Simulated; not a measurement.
# Zn2Cu2, r2SCAN: a self-consistent calculation at fixed positions

Program: an electronic-structure code (development build), plane waves with its own PAW datasets. The cell is a known structure type with other elements put in, at an estimated volume. It was generated, and needn't be a real material.

## Input

Lengths are in Å, energies in eV and positions fractional. Keys for the starting density, mixing and convergence are left out.

```yaml
crystal:
  lattice:
    - [4.04825, 0.0, 0.0]
    - [0.0, 4.04825, 0.0]
    - [0.0, 0.0, 3.303767]
  atoms:
    - { symbol: Zn, position: [0.0, 0.5, 0.5] }
    - { symbol: Zn, position: [0.5, 0.0, 0.5] }
    - { symbol: Cu, position: [0.0, 0.0, 0.0] }
    - { symbol: Cu, position: [0.5, 0.5, 0.0] }
kpoints:
  mp_grid: { grid: [5, 5, 5], shift: [0.5, 0.5, 0.0] }
magnetization:
  spin_polarized: false
scf:
  occupations: { method: fermi_dirac, width: 0.0155 }
  lower_state_search: "off"
hamiltonian:
  pseudopotentials: { kind: paw }
  xc: r2scan
basis:
  ecutwfc: 500
```

## Result

- Free energy: -19914.1853 eV per cell, -4978.5463 eV per atom (its zero depends on the PAW datasets)
- Energy extrapolated to zero smearing: -19914.1846 eV per cell
- Valence electrons: 62
- k-points at the start of the run: 18
- Spin: not polarised

Electrons near each atom are the smooth valence density's integral over a sphere (radii in Å: Zn 1.40, Cu 1.40). The spheres may overlap, only waves up to 11 Å⁻¹ are summed, and the values aren't ionic charges.

| Atom | Electrons |
|---|---|
| Zn 1 | 11.39 |
| Zn 2 | 11.39 |
| Cu 3 | 18.59 |
| Cu 4 | 18.59 |

Long-wave Fourier components of the smooth valence density, as its integral over the cell times exp(-iG·r), in electrons:

| h k l | d, Å | Re | Im |
|---|---|---|---|
| 0 0 1 | 3.304 | 12.6 | 0.00 |
| 1 1 0 | 2.862 | 12.1 | 0.00 |
| 1 -1 0 | 2.862 | 12.1 | 0.00 |
| 1 1 1 | 2.163 | 37.7 | 0.00 |
| 1 1 -1 | 2.163 | 37.7 | 0.00 |
| 1 -1 1 | 2.163 | 37.7 | 0.00 |
| 1 -1 -1 | 2.163 | 37.7 | 0.00 |
| 0 2 0 | 2.024 | 35.8 | 0.00 |
| 2 0 0 | 2.024 | 35.8 | 0.00 |
| 0 2 1 | 1.726 | 8.82 | 0.00 |
| 0 2 -1 | 1.726 | 8.82 | 0.00 |
| 2 0 1 | 1.726 | 8.82 | 0.00 |
| 2 0 -1 | 1.726 | 8.82 | 0.00 |
| 0 0 2 | 1.652 | 30.0 | 0.00 |

This state isn't known to be the ground state.
